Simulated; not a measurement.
# Re, a composed functional: a self-consistent calculation at fixed positions

Program: an electronic-structure code (development build), plane waves with its own PAW datasets. The system is an isolated atom, molecule or cluster in a periodic box.

## Input

Lengths are in Å, energies in eV and positions fractional. Keys for the starting density, mixing and convergence are left out.

```yaml
crystal:
  lattice:
    - [7.665398, 0.0, 0.0]
    - [0.0, 7.665398, 0.0]
    - [0.0, 0.0, 7.665398]
  atoms:
    - { symbol: Re, position: [0.5, 0.5, 0.5], spin: 5.0 }
kpoints:
  mp_grid: { grid: [1, 1, 1], shift: [0.0, 0.0, 0.0] }
magnetization:
  spin_polarized: true
scf:
  occupations: { method: gaussian, width: 0.1055 }
hamiltonian:
  pseudopotentials: { kind: paw }
  xc: { exchange: r2scan, correlation: pbe }
basis:
  ecutwfc: 500
```

## Result

- Free energy: -10870.8451 eV per cell, -10870.8451 eV per atom (its zero depends on the PAW datasets)
- Energy extrapolated to zero smearing: -10870.8451 eV per cell
- Valence electrons: 15
- k-points at the start of the run: 1
- Spin: collinear
- Total spin moment of the cell: about 5.0 μB

Electrons near each atom are the smooth valence density's integral over a sphere (radii in Å: Re 1.40). The spheres may overlap, only waves up to 11 Å⁻¹ are summed, and the values aren't ionic charges. The spin moments are the program's own, from other spheres that don't overlap.

| Atom | Electrons | Spin moment, μB |
|---|---|---|
| Re 1 | 12.92 | 5.03 |

Long-wave Fourier components of the smooth valence density, as its integral over the cell times exp(-iG·r), in electrons:

| h k l | d, Å | Re | Im |
|---|---|---|---|
| 0 0 1 | 7.665 | -13.4 | 0.00 |
| 0 1 0 | 7.665 | -13.4 | 0.00 |
| 1 0 0 | 7.665 | -13.4 | 0.00 |
| 0 1 1 | 5.420 | 12.1 | 0.00 |
| 0 1 -1 | 5.420 | 12.1 | 0.00 |
| 1 0 1 | 5.420 | 12.1 | 0.00 |
| 1 0 -1 | 5.420 | 12.1 | 0.00 |
| 1 1 0 | 5.420 | 12.1 | 0.00 |
| 1 -1 0 | 5.420 | 12.1 | 0.00 |
| 1 1 1 | 4.426 | -11.0 | 0.00 |
| 1 1 -1 | 4.426 | -11.0 | 0.00 |
| 1 -1 1 | 4.426 | -11.0 | 0.00 |
| 1 -1 -1 | 4.426 | -11.0 | 0.00 |
| 0 0 2 | 3.833 | 10.1 | 0.00 |

This state isn't known to be the ground state.
